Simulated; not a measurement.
# F6SnNi, r2SCAN: a self-consistent calculation at fixed positions

Program: an electronic-structure code (development build), plane waves with its own PAW datasets. The cell is a known structure type with other elements put in, at an estimated volume. It was generated, and needn't be a real material. It carries a charge of -2 e.

## Input

Lengths are in Å, energies in eV and positions fractional. Keys for the starting density, mixing and convergence are left out.

```yaml
crystal:
  lattice:
    - [3.00084307, 1.50288146, 4.2599108]
    - [-2.25938528, 4.56551008, 0.0]
    - [-2.49028617, 1.50288146, 4.2599108]
  atoms:
    - { symbol: F, position: [0.748, 0.247, 0.123] }
    - { symbol: F, position: [0.252, 0.753, 0.877] }
    - { symbol: F, position: [0.737, 0.61, 0.529] }
    - { symbol: F, position: [0.263, 0.39, 0.471] }
    - { symbol: Sn, position: [0.5, 0.5, 0.0] }
    - { symbol: Ni, position: [0.0, 0.0, 0.0] }
    - { symbol: F, position: [0.25, 0.133, 0.114] }
    - { symbol: F, position: [0.75, 0.867, 0.886] }
kpoints:
  mp_grid: { grid: [4, 4, 5], shift: [0.5, 0.5, 0.5] }
magnetization:
  spin_polarized: true
scf:
  occupations: { method: fermi_dirac }
hamiltonian:
  pseudopotentials: { kind: paw }
  xc: r2scan
total_charge: -2
basis:
  ecutwfc: 500
```

## Result

- Free energy: -16729.1145 eV per cell, -2091.1393 eV per atom (its zero depends on the PAW datasets)
- Energy extrapolated to zero smearing: -16729.0900 eV per cell
- Valence electrons: 76
- k-points at the start of the run: 40
- Spin: collinear
- Total spin moment of the cell: about 0.9 μB

Electrons near each atom are the smooth valence density's integral over a sphere (radii in Å: F 0.96, Sn 1.40, Ni 1.38). The spheres may overlap, only waves up to 11 Å⁻¹ are summed, and the values aren't ionic charges. The spin moments are the program's own, from other spheres that don't overlap.

| Atom | Electrons | Spin moment, μB |
|---|---|---|
| F 1 | 6.85 | 0.00 |
| F 2 | 6.85 | 0.00 |
| F 3 | 6.84 | -0.01 |
| F 4 | 6.84 | -0.01 |
| Sn 5 | 13.40 | -0.03 |
| Ni 6 | 18.11 | 0.98 |
| F 7 | 6.85 | 0.00 |
| F 8 | 6.85 | 0.00 |

Long-wave Fourier components of the smooth valence density, as the integral over the cell of the density times exp(-iG·r), in electrons:

| h k l | d, Å | Re | Im |
|---|---|---|---|
| 1 0 0 | 4.619 | 4.00 | 0.00 |
| 0 1 0 | 4.305 | 4.22 | 0.00 |
| 1 0 1 | 4.260 | 4.44 | 0.00 |
| 0 1 1 | 4.202 | 5.06 | 0.00 |
| 0 0 1 | 3.866 | 30.5 | 0.00 |
| 1 1 1 | 3.707 | 29.7 | 0.00 |
| 1 -1 0 | 3.704 | 29.5 | 0.00 |
| 1 1 0 | 2.787 | 17.4 | 0.00 |
| 1 -1 -1 | 2.729 | 14.9 | 0.00 |
| 2 0 1 | 2.701 | 15.4 | 0.00 |
| 1 -1 1 | 2.623 | 8.27 | 0.00 |
| 1 1 2 | 2.577 | 4.32 | 0.00 |
| 0 2 1 | 2.546 | 4.92 | 0.00 |
| 1 0 -1 | 2.408 | 7.50 | 0.00 |

This state isn't known to be the ground state.
